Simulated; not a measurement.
# Cl4Se4Hg6, a composed functional: a self-consistent calculation at fixed positions

Program: an electronic-structure code (development build), plane waves with its own PAW datasets. The cell is a known structure type with other elements put in, at an estimated volume. It was generated, and needn't be a real material.

## Input

Lengths are in Å, energies in eV and positions fractional. Keys for the starting density, mixing and convergence are left out.

```yaml
crystal:
  lattice:
    - [-4.539955, 4.539955, 4.539955]
    - [4.539955, -4.539955, 4.539955]
    - [4.539955, 4.539955, -4.539955]
  atoms:
    - { symbol: Cl, position: [0.05, 0.05, 0.05] }
    - { symbol: Cl, position: [0.5, 0.0, 0.45] }
    - { symbol: Cl, position: [0.45, 0.5, 0.0] }
    - { symbol: Cl, position: [0.0, 0.45, 0.5] }
    - { symbol: Se, position: [0.56, 0.56, 0.56] }
    - { symbol: Se, position: [0.5, 0.0, 0.94] }
    - { symbol: Se, position: [0.94, 0.5, 0.0] }
    - { symbol: Se, position: [0.0, 0.94, 0.5] }
    - { symbol: Hg, position: [0.25, 0.562, 0.312] }
    - { symbol: Hg, position: [0.75, 0.938, 0.188] }
    - { symbol: Hg, position: [0.312, 0.25, 0.562] }
    - { symbol: Hg, position: [0.188, 0.75, 0.938] }
    - { symbol: Hg, position: [0.562, 0.312, 0.25] }
    - { symbol: Hg, position: [0.938, 0.188, 0.75] }
kpoints:
  mp_grid: { grid: [3, 3, 3], shift: [0.0, 0.0, 0.0] }
magnetization:
  spin_polarized: false
scf:
  occupations: { method: fermi_dirac }
  lower_state_search: "off"
hamiltonian:
  pseudopotentials: { kind: paw }
  xc: { exchange: r2scan, correlation: pbesol }
basis:
  ecutwfc: 500
```

## Result

- Free energy: -109342.7451 eV per cell, -7810.1961 eV per atom (its zero depends on the PAW datasets)
- Energy extrapolated to zero smearing: -109342.7451 eV per cell
- Valence electrons: 212
- k-points at the start of the run: 4
- Spin: not polarised

Electrons near each atom are the smooth valence density's integral over a sphere (radii in Å: Cl 1.28, Se 1.40, Hg 1.40). The spheres may overlap, only waves up to 11 Å⁻¹ are summed, and the values aren't ionic charges.

| Atom | Electrons |
|---|---|
| Cl 1 | 6.21 |
| Cl 2 | 6.21 |
| Cl 3 | 6.21 |
| Cl 4 | 6.21 |
| Se 5 | 15.01 |
| Se 6 | 15.01 |
| Se 7 | 15.01 |
| Se 8 | 15.01 |
| Hg 9 | 18.50 |
| Hg 10 | 18.50 |
| Hg 11 | 18.50 |
| Hg 12 | 18.50 |
| Hg 13 | 18.50 |
| Hg 14 | 18.50 |

Long-wave Fourier components of the smooth valence density, as its integral over the cell times exp(-iG·r), in electrons:

| h k l | d, Å | Re | Im |
|---|---|---|---|
| 0 0 1 | 6.420 | 0.00 | -12.5 |
| 0 1 0 | 6.420 | 0.00 | -12.5 |
| 0 1 -1 | 6.420 | 0.00 | 12.5 |
| 1 0 0 | 6.420 | 0.00 | -12.5 |
| 1 -1 0 | 6.420 | 0.00 | 12.5 |
| 1 0 -1 | 6.420 | 0.00 | -12.5 |
| 1 -1 1 | 4.540 | -52.0 | 0.00 |
| 1 1 -1 | 4.540 | -52.0 | 0.00 |
| 1 -1 -1 | 4.540 | -52.0 | 0.00 |
| 0 1 1 | 3.707 | 16.1 | 26.7 |
| 0 1 -2 | 3.707 | 16.1 | 26.7 |
| 0 2 -1 | 3.707 | -16.1 | 26.7 |
| 1 0 1 | 3.707 | 16.1 | 26.7 |
| 1 1 0 | 3.707 | 16.1 | 26.7 |

This state isn't known to be the ground state.
